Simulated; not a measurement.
# AuB, PBE: a self-consistent calculation at fixed positions

Program: an electronic-structure code (development build), plane waves with its own PAW datasets. The cell is a known structure type with other elements put in, then strained and with its atoms displaced. It was generated, and needn't be a real material.

## Input

Lengths are in Å, energies in eV and positions fractional. Keys for the starting density, mixing and convergence are left out.

```yaml
crystal:
  lattice:
    - [2.742975, -0.003614, 0.012834]
    - [-0.003614, 2.743171, 0.012796]
    - [0.012834, 0.012796, 2.766789]
  atoms:
    - { symbol: Au, position: [0.954225, 0.971956, 0.04651] }
    - { symbol: B, position: [0.504613, 0.54443, 0.514086] }
kpoints:
  mp_grid: { grid: [7, 7, 6], shift: [0.0, 0.0, 0.0] }
magnetization:
  spin_polarized: false
scf:
  occupations: { method: fermi_dirac }
  lower_state_search: "off"
hamiltonian:
  pseudopotentials: { kind: paw }
  xc: pbe
basis:
  ecutwfc: 420
```

## Result

- Free energy: -13302.0011 eV per cell, -6651.0005 eV per atom (its zero depends on the PAW datasets)
- Energy extrapolated to zero smearing: -13301.9892 eV per cell
- Valence electrons: 22
- k-points at the start of the run: 148
- Spin: not polarised

Electrons near each atom are the smooth valence density's integral over a sphere (radii in Å: Au 1.40, B 1.15). The spheres may overlap, only waves up to 11 Å⁻¹ are summed, and the values aren't ionic charges.

| Atom | Electrons |
|---|---|
| Au 1 | 18.45 |
| B 2 | 2.89 |

Long-wave Fourier components of the smooth valence density, as its integral over the cell times exp(-iG·r), in electrons:

| h k l | d, Å | Re | Im |
|---|---|---|---|
| 0 0 1 | 2.767 | 9.19 | -3.02 |
| 0 1 0 | 2.743 | 9.45 | 2.22 |
| 1 0 0 | 2.743 | 9.13 | 3.09 |
| 0 1 1 | 1.957 | 7.09 | -0.92 |
| 1 0 1 | 1.957 | 7.16 | -0.08 |
| 1 -1 0 | 1.942 | 7.01 | 0.83 |
| 0 1 -1 | 1.939 | 6.29 | 2.95 |
| 1 0 -1 | 1.939 | 5.93 | 3.68 |
| 1 1 0 | 1.937 | 6.28 | 2.88 |
| 1 1 1 | 1.597 | 4.27 | 0.79 |
| 1 -1 1 | 1.590 | 4.21 | -0.80 |
| 1 -1 -1 | 1.590 | 3.93 | 1.69 |
| 1 1 -1 | 1.577 | 3.07 | 2.95 |
| 0 0 2 | 1.383 | 2.45 | -1.62 |

This state isn't known to be the ground state.
